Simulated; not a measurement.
# Ba2Si2, r2SCAN: a self-consistent calculation at fixed positions

Program: an electronic-structure code (development build), plane waves with its own PAW datasets. The cell is a slab in vacuum. It was generated, and needn't be a real material.

## Input

Lengths are in Å, energies in eV and positions fractional. Keys for the starting density, mixing and convergence are left out.

```yaml
crystal:
  lattice:
    - [6.554114, 0.0, 0.0]
    - [0.545511, -7.472214, 0.0]
    - [0.0, 0.0, 17.8862401]
  atoms:
    - { symbol: Ba, position: [0.739549, 0.634922, 0.47522565] }
    - { symbol: Ba, position: [0.884977, 0.111883, 0.52477436] }
    - { symbol: Si, position: [0.406531, 0.019488, 0.49626571] }
    - { symbol: Si, position: [0.202676, 0.72839, 0.51661695] }
kpoints:
  mp_grid: { grid: [3, 3, 1], shift: [0.0, 0.5, 0.0] }
magnetization:
  spin_polarized: false
scf:
  occupations: { method: cold, width: 0.1673 }
  lower_state_search: "off"
hamiltonian:
  pseudopotentials: { kind: paw }
  xc: r2scan
efield:
  axis: 3
  dipole_correction: true
  amplitude: 0.037
basis:
  ecutwfc: 500
```

## Result

- Free energy: -13204.0937 eV per cell, -3301.0234 eV per atom (its zero depends on the PAW datasets)
- Energy extrapolated to zero smearing: -13204.0965 eV per cell
- Valence electrons: 28
- k-points at the start of the run: 5
- Spin: not polarised

Electrons near each atom are the smooth valence density's integral over a sphere (radii in Å: Ba 1.40, Si 1.40). The spheres may overlap, only waves up to 11 Å⁻¹ are summed, and the values aren't ionic charges.

| Atom | Electrons |
|---|---|
| Ba 1 | 7.34 |
| Ba 2 | 7.35 |
| Si 3 | 2.88 |
| Si 4 | 2.89 |

Long-wave Fourier components of the smooth valence density, as its integral over the cell times exp(-iG·r), in electrons:

| h k l | d, Å | Re | Im |
|---|---|---|---|
| 0 0 1 | 17.886 | -26.8 | 0.32 |
| 0 0 2 | 8.943 | 23.6 | -0.57 |
| 0 1 0 | 7.472 | 3.92 | 3.98 |
| 0 1 1 | 6.895 | -2.53 | -2.30 |
| 0 1 -1 | 6.895 | -4.96 | -5.25 |
| 1 0 0 | 6.537 | 3.21 | 7.10 |
| 1 0 1 | 6.140 | -2.47 | -5.83 |
| 1 0 -1 | 6.140 | -3.74 | -7.96 |
| 0 0 3 | 5.962 | -19.1 | 0.70 |
| 0 1 2 | 5.734 | 1.01 | 0.52 |
| 0 1 -2 | 5.734 | 5.53 | 5.97 |
| 1 0 2 | 5.277 | 1.66 | 4.35 |
| 1 0 -2 | 5.277 | 3.94 | 8.24 |
| 1 1 0 | 5.108 | 1.78 | -4.17 |

This state isn't known to be the ground state.
